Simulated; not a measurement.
# NdP2Co2, PBE: a self-consistent calculation at fixed positions

Program: an electronic-structure code (development build), plane waves with its own PAW datasets. The cell is a known structure type with other elements put in, at an estimated volume. It was generated, and needn't be a real material.

## Input

Lengths are in Å, energies in eV and positions fractional. Keys for the starting density, mixing and convergence are left out.

```yaml
crystal:
  lattice:
    - [0.0, 3.905396, 0.0]
    - [3.905396, 0.0, 0.0]
    - [1.952698, 1.952698, -4.686574]
  atoms:
    - { symbol: Nd, position: [0.0, 0.0, 0.0] }
    - { symbol: P, position: [0.375, 0.375, 0.25] }
    - { symbol: P, position: [0.625, 0.625, 0.75] }
    - { symbol: Co, position: [0.75, 0.25, 0.5] }
    - { symbol: Co, position: [0.25, 0.75, 0.5] }
kpoints:
  mp_grid: { grid: [5, 5, 4], shift: [0.5, 0.5, 0.5] }
magnetization:
  spin_polarized: false
scf:
  occupations: { method: fermi_dirac, width: 0.0435 }
  lower_state_search: "off"
hamiltonian:
  pseudopotentials: { kind: paw }
  xc: pbe
basis:
  ecutwfc: 420
```

## Result

- Free energy: -19097.9596 eV per cell, -3819.5919 eV per atom (its zero depends on the PAW datasets)
- Energy extrapolated to zero smearing: -19097.8822 eV per cell
- Valence electrons: 58
- k-points at the start of the run: 30
- Spin: not polarised

Electrons near each atom are the smooth valence density's integral over a sphere (radii in Å: Nd 1.40, P 1.39, Co 1.39). The spheres may overlap, only waves up to 11 Å⁻¹ are summed, and the values aren't ionic charges.

| Atom | Electrons |
|---|---|
| Nd 1 | 11.65 |
| P 2 | 5.04 |
| P 3 | 5.04 |
| Co 4 | 17.21 |
| Co 5 | 17.21 |

Long-wave Fourier components of the smooth valence density, as its integral over the cell times exp(-iG·r), in electrons:

| h k l | d, Å | Re | Im |
|---|---|---|---|
| 0 0 1 | 4.687 | -19.8 | 0.00 |
| 0 1 0 | 3.605 | 4.58 | 0.00 |
| 0 1 1 | 3.605 | 4.58 | 0.00 |
| 1 0 0 | 3.605 | 4.58 | 0.00 |
| 1 0 1 | 3.605 | 4.58 | 0.00 |
| 1 1 1 | 2.761 | -15.5 | 0.00 |
| 1 -1 0 | 2.761 | -15.5 | 0.00 |
| 0 1 2 | 2.440 | 6.15 | 0.00 |
| 0 1 -1 | 2.440 | 6.15 | 0.00 |
| 1 0 2 | 2.440 | 6.15 | 0.00 |
| 1 0 -1 | 2.440 | 6.15 | 0.00 |
| 1 1 0 | 2.379 | 26.4 | 0.00 |
| 1 -1 1 | 2.379 | 26.4 | 0.00 |
| 1 -1 -1 | 2.379 | 26.4 | 0.00 |

This state isn't known to be the ground state.
